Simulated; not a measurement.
# P4B2Cd2, PBEsol with spin-orbit coupling: a self-consistent calculation at fixed positions

Program: an electronic-structure code (development build), plane waves with its own PAW datasets. The cell is a known structure type with other elements put in, at an estimated volume. It was generated, and needn't be a real material.

## Input

Lengths are in Å, energies in eV and positions fractional. Keys for the starting density, mixing and convergence are left out.

```yaml
crystal:
  lattice:
    - [0.0, 5.769879, 0.0]
    - [5.769879, 0.0, 0.0]
    - [2.88494, 2.88494, -5.084835]
  atoms:
    - { symbol: P, position: [0.6679, 0.125, 0.25] }
    - { symbol: P, position: [0.875, 0.9179, 0.75] }
    - { symbol: P, position: [0.0821, 0.625, 0.25] }
    - { symbol: P, position: [0.375, 0.3321, 0.75] }
    - { symbol: B, position: [0.0, 0.0, 0.0] }
    - { symbol: B, position: [0.75, 0.25, 0.5] }
    - { symbol: Cd, position: [0.25, 0.75, 0.5] }
    - { symbol: Cd, position: [0.5, 0.5, 0.0] }
kpoints:
  mp_grid: { grid: [4, 4, 4], shift: [0.0, 0.0, 0.0] }
magnetization:
  noncollinear: true
  spin_orbit: true
scf:
  occupations: { method: fermi_dirac, width: 0.0525 }
hamiltonian:
  pseudopotentials: { kind: paw_fr }
  xc: pbesol
basis:
  ecutwfc: 420
```

## Result

- Free energy: -19635.5804 eV per cell, -2454.4476 eV per atom (its zero depends on the PAW datasets)
- Energy extrapolated to zero smearing: -19635.5562 eV per cell
- Valence electrons: 66
- k-points at the start of the run: 13
- Spin: spinor wavefunctions, with every site's spin moment under 0.01 μB

Electrons near each atom are the smooth valence density's integral over a sphere (radii in Å: P 1.39, B 1.15, Cd 1.40). The spheres may overlap, only waves up to 11 Å⁻¹ are summed, and the values aren't ionic charges.

| Atom | Electrons |
|---|---|
| P 1 | 4.34 |
| P 2 | 4.34 |
| P 3 | 4.34 |
| P 4 | 4.34 |
| B 5 | 2.38 |
| B 6 | 2.38 |
| Cd 7 | 18.85 |
| Cd 8 | 18.85 |

Long-wave Fourier components of the smooth valence density, as its integral over the cell times exp(-iG·r), in electrons:

| h k l | d, Å | Re | Im |
|---|---|---|---|
| 0 1 0 | 5.018 | -13.5 | 13.5 |
| 0 1 1 | 5.018 | -13.5 | -13.5 |
| 1 0 0 | 5.018 | -13.5 | -13.5 |
| 1 0 1 | 5.018 | -13.5 | 13.5 |
| 1 1 0 | 3.182 | 30.7 | 7.51 |
| 1 -1 1 | 3.182 | 30.7 | 7.51 |
| 1 -1 -1 | 3.182 | 30.7 | -7.51 |
| 1 1 2 | 3.182 | 30.7 | -7.51 |
| 0 1 2 | 2.923 | -12.6 | 12.6 |
| 0 1 -1 | 2.923 | -12.6 | -12.6 |
| 1 0 2 | 2.923 | -12.6 | -12.6 |
| 1 0 -1 | 2.923 | -12.6 | 12.6 |
| 0 2 1 | 2.885 | 22.6 | 0.00 |
| 2 0 1 | 2.885 | 22.6 | 0.00 |

This state isn't known to be the ground state.
